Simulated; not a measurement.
# YHg, PBE with spin-orbit coupling: a self-consistent calculation at fixed positions

Program: an electronic-structure code (development build), plane waves with its own PAW datasets. The cell is strained, with displaced atoms. It was generated, and needn't be a real material.

## Input

Lengths are in Å, energies in eV and positions fractional. Keys for the starting density, mixing and convergence are left out.

```yaml
crystal:
  lattice:
    - [3.743879, 0.007151, 0.01907]
    - [0.007151, 3.761758, 0.018505]
    - [0.01907, 0.018505, 3.761374]
  atoms:
    - { symbol: "Y", position: [0.499101, 0.491057, 0.51668] }
    - { symbol: Hg, position: [0.997739, 0.985855, 0.005925] }
kpoints:
  mp_grid: { grid: [5, 5, 5], shift: [0.5, 0.5, 0.0] }
magnetization:
  noncollinear: true
  spin_orbit: true
scf:
  occupations: { method: cold, width: 0.0746 }
hamiltonian:
  pseudopotentials: { kind: paw_fr }
  xc: pbe
basis:
  ecutwfc: 420
```

## Result

- Free energy: -17704.6400 eV per cell, -8852.3200 eV per atom (its zero depends on the PAW datasets)
- Energy extrapolated to zero smearing: -17704.6410 eV per cell
- Valence electrons: 31
- k-points at the start of the run: 63
- Spin: spinor wavefunctions, with every site's spin moment under 0.01 μB

Electrons near each atom are the smooth valence density's integral over a sphere (radii in Å: Y 1.40, Hg 1.40). The spheres may overlap, only waves up to 11 Å⁻¹ are summed, and the values aren't ionic charges.

| Atom | Electrons |
|---|---|
| Y 1 | 8.75 |
| Hg 2 | 18.66 |

Long-wave Fourier components of the smooth valence density, as its integral over the cell times exp(-iG·r), in electrons:

| h k l | d, Å | Re | Im |
|---|---|---|---|
| 0 1 0 | 3.762 | 8.14 | 0.94 |
| 0 0 1 | 3.761 | 8.23 | 0.14 |
| 1 0 0 | 3.744 | 8.17 | 0.17 |
| 0 1 1 | 2.673 | 15.7 | 0.36 |
| 1 0 1 | 2.667 | 15.6 | -0.70 |
| 1 1 0 | 2.659 | 15.5 | 1.42 |
| 1 -1 0 | 2.649 | 15.5 | -1.05 |
| 0 1 -1 | 2.647 | 15.4 | 2.10 |
| 1 0 -1 | 2.640 | 15.4 | 1.05 |
| 1 1 1 | 2.186 | 5.27 | 0.72 |
| 1 -1 1 | 2.166 | 5.22 | -0.44 |
| 1 -1 -1 | 2.165 | 5.23 | -0.51 |
| 1 1 -1 | 2.157 | 5.16 | 0.64 |
| 0 2 0 | 1.881 | 9.29 | 1.51 |

This state isn't known to be the ground state.
